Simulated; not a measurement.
# Pb3CeRh, PBE: a self-consistent calculation at fixed positions

Program: an electronic-structure code (development build), plane waves with its own PAW datasets. The cell is a crystal's, with a point defect. It was generated, and needn't be a real material.

## Input

Lengths are in Å, energies in eV and positions fractional. Keys for the starting density, mixing and convergence are left out.

```yaml
crystal:
  lattice:
    - [5.188867, 0.032933, -0.051951]
    - [0.032933, 4.965137, -0.146262]
    - [-0.051951, -0.146262, 5.06069]
  atoms:
    - { symbol: Pb, position: [0.998711, 0.464345, 0.528266] }
    - { symbol: Pb, position: [0.480434, 0.015697, 0.514447] }
    - { symbol: Pb, position: [0.520645, 0.484808, 0.996585] }
    - { symbol: Ce, position: [0.00461, 0.002303, 0.017251] }
    - { symbol: Rh, position: [0.411179, 0.544721, 0.515295] }
kpoints:
  mp_grid: { grid: [4, 4, 4], shift: [0.0, 0.5, 0.5] }
magnetization:
  spin_polarized: false
scf:
  occupations: { method: methfessel_paxton, width: 0.0209 }
  lower_state_search: "off"
hamiltonian:
  pseudopotentials: { kind: paw }
  xc: pbe
basis:
  ecutwfc: 420
```

## Result

- Free energy: -48695.3860 eV per cell, -9739.0772 eV per atom (its zero depends on the PAW datasets)
- Energy extrapolated to zero smearing: -48695.3859 eV per cell
- Valence electrons: 71
- k-points at the start of the run: 32
- Spin: not polarised

Electrons near each atom are the smooth valence density's integral over a sphere (radii in Å: Pb 1.40, Ce 1.40, Rh 1.40). The spheres may overlap, only waves up to 11 Å⁻¹ are summed, and the values aren't ionic charges.

| Atom | Electrons |
|---|---|
| Pb 1 | 12.44 |
| Pb 2 | 12.28 |
| Pb 3 | 12.18 |
| Ce 4 | 9.27 |
| Rh 5 | 17.02 |

Long-wave Fourier components of the smooth valence density, as its integral over the cell times exp(-iG·r), in electrons:

| h k l | d, Å | Re | Im |
|---|---|---|---|
| 1 0 0 | 5.188 | -14.8 | -7.72 |
| 0 0 1 | 5.053 | -16.9 | 3.64 |
| 0 1 0 | 4.959 | -16.2 | -0.68 |
| 1 0 -1 | 3.656 | 6.91 | 9.65 |
| 0 1 -1 | 3.647 | 8.54 | 1.16 |
| 1 1 0 | 3.606 | 9.16 | 0.54 |
| 1 0 1 | 3.585 | 8.11 | 7.42 |
| 1 -1 0 | 3.563 | 5.32 | 7.03 |
| 0 1 1 | 3.441 | 8.25 | -4.11 |
| 1 1 -1 | 3.016 | 16.3 | -0.28 |
| 1 -1 1 | 2.951 | 17.8 | -11.2 |
| 1 -1 -1 | 2.874 | 18.8 | -7.85 |
| 1 1 1 | 2.861 | 15.1 | -2.69 |
| 2 0 0 | 2.594 | 26.1 | 8.31 |

This state isn't known to be the ground state.
